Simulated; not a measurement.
# LaIn3Zr, r2SCAN: a self-consistent calculation at fixed positions

Program: an electronic-structure code (development build), plane waves with its own PAW datasets. The cell is a known structure type with other elements put in, at an estimated volume, with no exact symmetry. It was generated, and needn't be a real material.

## Input

Lengths are in Å, energies in eV and positions fractional. Keys for the starting density, mixing and convergence are left out.

```yaml
crystal:
  lattice:
    - [-0.10964768, 4.73478099, 0.05290022]
    - [4.76154656, -0.10964768, 0.04609085]
    - [2.26388685, 2.24133511, -6.47797379]
  atoms:
    - { symbol: La, position: [0.961111, 0.014196, 0.027231] }
    - { symbol: In, position: [0.6385, 0.606654, 0.778277] }
    - { symbol: In, position: [0.416823, 0.407616, 0.190493] }
    - { symbol: In, position: [0.750013, 0.250443, 0.514442] }
    - { symbol: Zr, position: [0.216007, 0.781212, 0.491818] }
kpoints:
  mp_grid: { grid: [4, 4, 3], shift: [0.0, 0.0, 0.0] }
magnetization:
  spin_polarized: false
scf:
  occupations: { method: tetrahedron }
  lower_state_search: "off"
hamiltonian:
  pseudopotentials: { kind: paw }
  xc: r2scan
basis:
  ecutwfc: 500
```

## Result

- Free energy: -27296.7362 eV per cell, -5459.3472 eV per atom (its zero depends on the PAW datasets)
- Valence electrons: 62
- k-points at the start of the run: 26
- Spin: not polarised

Electrons near each atom are the smooth valence density's integral over a sphere (radii in Å: La 1.40, In 1.40, Zr 1.40). The spheres may overlap, only waves up to 11 Å⁻¹ are summed, and the values aren't ionic charges.

| Atom | Electrons |
|---|---|
| La 1 | 8.08 |
| In 2 | 11.64 |
| In 3 | 11.60 |
| In 4 | 11.45 |
| Zr 5 | 9.82 |

Long-wave Fourier components of the smooth valence density, as its integral over the cell times exp(-iG·r), in electrons:

| h k l | d, Å | Re | Im |
|---|---|---|---|
| 0 0 1 | 6.525 | -6.83 | -0.35 |
| 0 1 0 | 4.498 | -7.99 | -1.53 |
| 1 0 0 | 4.480 | -6.91 | 5.93 |
| 0 1 1 | 4.441 | -9.55 | -0.97 |
| 1 0 1 | 4.415 | -13.0 | -0.04 |
| 1 -1 0 | 3.435 | 6.67 | -3.32 |
| 1 1 1 | 3.279 | 6.15 | -1.74 |
| 0 0 2 | 3.263 | 4.81 | -5.05 |
| 0 1 -1 | 3.243 | 7.63 | 1.67 |
| 1 0 -1 | 3.239 | 10.1 | -1.97 |
| 0 1 2 | 3.179 | 9.05 | -2.68 |
| 1 0 2 | 3.166 | 12.6 | 1.77 |
| 1 -1 -1 | 3.042 | 19.7 | 4.04 |
| 1 -1 1 | 3.037 | 22.0 | 2.48 |

This state isn't known to be the ground state.
